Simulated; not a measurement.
# Cs4F8O2Sb2, revPBE: a self-consistent calculation at fixed positions

Program: an electronic-structure code (development build), plane waves with its own PAW datasets. The cell is a known structure type with other elements put in, then strained and with its atoms displaced. It was generated, and needn't be a real material.

## Input

Lengths are in Å, energies in eV and positions fractional. Keys for the starting density, mixing and convergence are left out.

```yaml
crystal:
  lattice:
    - [6.500724, -0.064781, -0.044195]
    - [3.321192, -7.622457, -0.029556]
    - [0.047337, -0.007306, -7.065871]
  atoms:
    - { symbol: Cs, position: [0.557285, 0.879374, 0.786593] }
    - { symbol: Cs, position: [0.419713, 0.141436, 0.241739] }
    - { symbol: F, position: [0.109402, 0.210802, 0.981016] }
    - { symbol: F, position: [0.901814, 0.789045, 0.457658] }
    - { symbol: F, position: [0.31052, 0.799315, 0.061271] }
    - { symbol: F, position: [0.662794, 0.232609, 0.556301] }
    - { symbol: F, position: [0.882596, 0.791394, 0.072822] }
    - { symbol: F, position: [0.142147, 0.252404, 0.586097] }
    - { symbol: F, position: [0.695413, 0.190697, 0.971221] }
    - { symbol: F, position: [0.329676, 0.76052, 0.416557] }
    - { symbol: Cs, position: [0.22817, 0.508805, 0.733949] }
    - { symbol: Cs, position: [0.775853, 0.479502, 0.302153] }
    - { symbol: O, position: [0.756688, 0.44673, 0.757989] }
    - { symbol: O, position: [0.222846, 0.561236, 0.259501] }
    - { symbol: Sb, position: [0.892679, 0.19495, 0.750235] }
    - { symbol: Sb, position: [0.080954, 0.78146, 0.235767] }
kpoints:
  mp_grid: { grid: [3, 3, 3], shift: [0.5, 0.0, 0.0] }
magnetization:
  spin_polarized: false
scf:
  occupations: { method: fermi_dirac }
  lower_state_search: "off"
hamiltonian:
  pseudopotentials: { kind: paw }
  xc: revpbe
basis:
  ecutwfc: 420
```

## Result

- Free energy: -43312.7389 eV per cell, -2707.0462 eV per atom (its zero depends on the PAW datasets)
- Energy extrapolated to zero smearing: -43312.6107 eV per cell
- Valence electrons: 134
- k-points at the start of the run: 14
- Spin: not polarised

Electrons near each atom are the smooth valence density's integral over a sphere (radii in Å: Cs 1.40, F 0.96, O 0.95, Sb 1.40). The spheres may overlap, only waves up to 11 Å⁻¹ are summed, and the values aren't ionic charges.

| Atom | Electrons |
|---|---|
| Cs 1 | 6.72 |
| Cs 2 | 6.74 |
| F 3 | 6.70 |
| F 4 | 6.74 |
| F 5 | 6.73 |
| F 6 | 6.75 |
| F 7 | 6.88 |
| F 8 | 6.71 |
| F 9 | 6.73 |
| F 10 | 6.71 |
| Cs 11 | 6.72 |
| Cs 12 | 6.71 |
| O 13 | 5.62 |
| O 14 | 5.88 |
| Sb 15 | 13.49 |
| Sb 16 | 14.91 |

Long-wave Fourier components of the smooth valence density, as its integral over the cell times exp(-iG·r), in electrons:

| h k l | d, Å | Re | Im |
|---|---|---|---|
| 0 1 0 | 7.589 | 2.02 | -0.75 |
| 0 0 1 | 7.065 | 1.23 | -2.46 |
| 1 1 0 | 6.017 | 16.3 | 5.43 |
| 1 0 0 | 5.933 | 20.3 | -0.46 |
| 0 1 1 | 5.176 | 43.3 | 1.26 |
| 0 1 -1 | 5.167 | -25.9 | 0.06 |
| 1 1 1 | 4.611 | 20.6 | -2.61 |
| 1 0 1 | 4.570 | -18.4 | -1.73 |
| 1 1 -1 | 4.551 | -19.6 | -2.28 |
| 1 0 -1 | 4.518 | 20.8 | 1.58 |
| 1 2 0 | 4.030 | -21.6 | 3.05 |
| 1 -1 0 | 3.955 | -20.2 | 0.31 |
| 0 2 0 | 3.795 | -44.6 | -0.48 |
| 0 0 2 | 3.533 | -9.46 | -3.91 |

This state isn't known to be the ground state.
